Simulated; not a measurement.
# Ru, HSE06: a self-consistent calculation at fixed positions

Program: an electronic-structure code (development build), plane waves with its own PAW datasets. The system is an isolated atom, molecule or cluster in a periodic box.

## Input

Lengths are in Å, energies in eV and positions fractional. Keys for the starting density, mixing and convergence are left out.

```yaml
crystal:
  lattice:
    - [10.302058, 0.0, 0.0]
    - [0.0, 10.302788, 0.0]
    - [0.0, 0.0, 10.983509]
  atoms:
    - { symbol: Ru, position: [0.5, 0.5, 0.5], spin: 4.0 }
kpoints:
  mp_grid: { grid: [1, 1, 1], shift: [0, 0, 0] }
magnetization:
  spin_polarized: true
scf:
  occupations: { method: fermi_dirac, width: 0.0392 }
hamiltonian:
  pseudopotentials: { kind: paw }
  xc: hse06
basis:
  ecutwfc: 420
```

## Result

- Free energy: -5875.0045 eV per cell, -5875.0045 eV per atom (its zero depends on the PAW datasets)
- Energy extrapolated to zero smearing: -5875.0045 eV per cell
- Valence electrons: 16
- k-points at the start of the run: 1
- Spin: collinear
- Total spin moment of the cell: about 4.0 μB

Electrons near each atom are the smooth valence density's integral over a sphere (radii in Å: Ru 1.40). The spheres may overlap, only waves up to 11 Å⁻¹ are summed, and the values aren't ionic charges. The spin moments are the program's own, from other spheres that don't overlap.

| Atom | Electrons | Spin moment, μB |
|---|---|---|
| Ru 1 | 14.49 | 4.00 |

Long-wave Fourier components of the smooth valence density, as its integral over the cell times exp(-iG·r), in electrons:

| h k l | d, Å | Re | Im |
|---|---|---|---|
| 0 0 1 | 10.983 | -15.3 | 0.00 |
| 0 1 0 | 10.303 | -15.2 | 0.00 |
| 1 0 0 | 10.302 | -15.2 | 0.00 |
| 0 1 1 | 7.514 | 14.6 | 0.00 |
| 0 1 -1 | 7.514 | 14.6 | 0.00 |
| 1 0 1 | 7.514 | 14.6 | 0.00 |
| 1 0 -1 | 7.514 | 14.6 | 0.00 |
| 1 1 0 | 7.285 | 14.5 | 0.00 |
| 1 -1 0 | 7.285 | 14.5 | 0.00 |
| 1 1 1 | 6.071 | -13.9 | 0.00 |
| 1 1 -1 | 6.071 | -13.9 | 0.00 |
| 1 -1 1 | 6.071 | -13.9 | 0.00 |
| 1 -1 -1 | 6.071 | -13.9 | 0.00 |
| 0 0 2 | 5.492 | 13.5 | 0.00 |

This state isn't known to be the ground state.
